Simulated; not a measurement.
# Rb2Cl5V2, r2SCAN: a self-consistent calculation at fixed positions

Program: an electronic-structure code (development build), plane waves with its own PAW datasets. The cell is a crystal's, with a point defect. It was generated, and needn't be a real material.

## Input

Lengths are in Å, energies in eV and positions fractional. Keys for the starting density, mixing and convergence are left out.

```yaml
crystal:
  lattice:
    - [6.851506, 0.144981, 0.008386]
    - [-3.300195, 6.106154, -0.084362]
    - [0.007119, -0.078575, 6.261526]
  atoms:
    - { symbol: Rb, position: [0.317141, 0.644205, 0.752822] }
    - { symbol: Rb, position: [0.670512, 0.345766, 0.260442] }
    - { symbol: Cl, position: [0.169662, 0.302652, 0.238893] }
    - { symbol: Cl, position: [0.827093, 0.152673, 0.748026] }
    - { symbol: Cl, position: [0.674644, 0.843428, 0.244751] }
    - { symbol: Cl, position: [0.1618, 0.852922, 0.225049] }
    - { symbol: Cl, position: [0.303674, 0.162924, 0.770678] }
    - { symbol: V, position: [0.990073, 0.989157, 0.989305] }
    - { symbol: V, position: [0.009531, 0.99653, 0.5168] }
kpoints:
  mp_grid: { grid: [3, 3, 3], shift: [0.0, 0.0, 0.5] }
magnetization:
  spin_polarized: false
scf:
  occupations: { method: fermi_dirac }
  lower_state_search: "off"
hamiltonian:
  pseudopotentials: { kind: paw }
  xc: r2scan
basis:
  ecutwfc: 500
```

## Result

- Free energy: -17818.7666 eV per cell, -1979.8630 eV per atom (its zero depends on the PAW datasets)
- Energy extrapolated to zero smearing: -17818.5465 eV per cell
- Valence electrons: 79
- k-points at the start of the run: 14
- Spin: not polarised

Electrons near each atom are the smooth valence density's integral over a sphere (radii in Å: Rb 1.40, Cl 1.28, V 1.40). The spheres may overlap, only waves up to 11 Å⁻¹ are summed, and the values aren't ionic charges.

| Atom | Electrons |
|---|---|
| Rb 1 | 7.44 |
| Rb 2 | 7.44 |
| Cl 3 | 6.27 |
| Cl 4 | 6.27 |
| Cl 5 | 6.24 |
| Cl 6 | 6.30 |
| Cl 7 | 6.31 |
| V 8 | 12.05 |
| V 9 | 11.89 |

Long-wave Fourier components of the smooth valence density, as its integral over the cell times exp(-iG·r), in electrons:

| h k l | d, Å | Re | Im |
|---|---|---|---|
| 0 0 1 | 6.260 | 1.96 | -3.92 |
| 0 1 0 | 6.173 | 25.9 | -5.11 |
| 1 0 0 | 6.096 | 20.6 | -5.56 |
| 1 -1 0 | 5.885 | 21.9 | 3.63 |
| 0 1 -1 | 4.453 | -1.31 | -2.13 |
| 1 0 -1 | 4.389 | -6.18 | -0.99 |
| 1 0 1 | 4.346 | 7.01 | -0.53 |
| 0 1 1 | 4.340 | 3.19 | 3.67 |
| 1 -1 1 | 4.320 | -6.72 | -1.10 |
| 1 -1 -1 | 4.256 | 7.92 | 1.73 |
| 1 1 0 | 3.594 | 24.1 | 0.62 |
| 1 -2 0 | 3.464 | 23.9 | 0.06 |
| 2 -1 0 | 3.424 | 15.5 | -3.37 |
| 1 1 -1 | 3.145 | 1.41 | -3.94 |

This state isn't known to be the ground state.
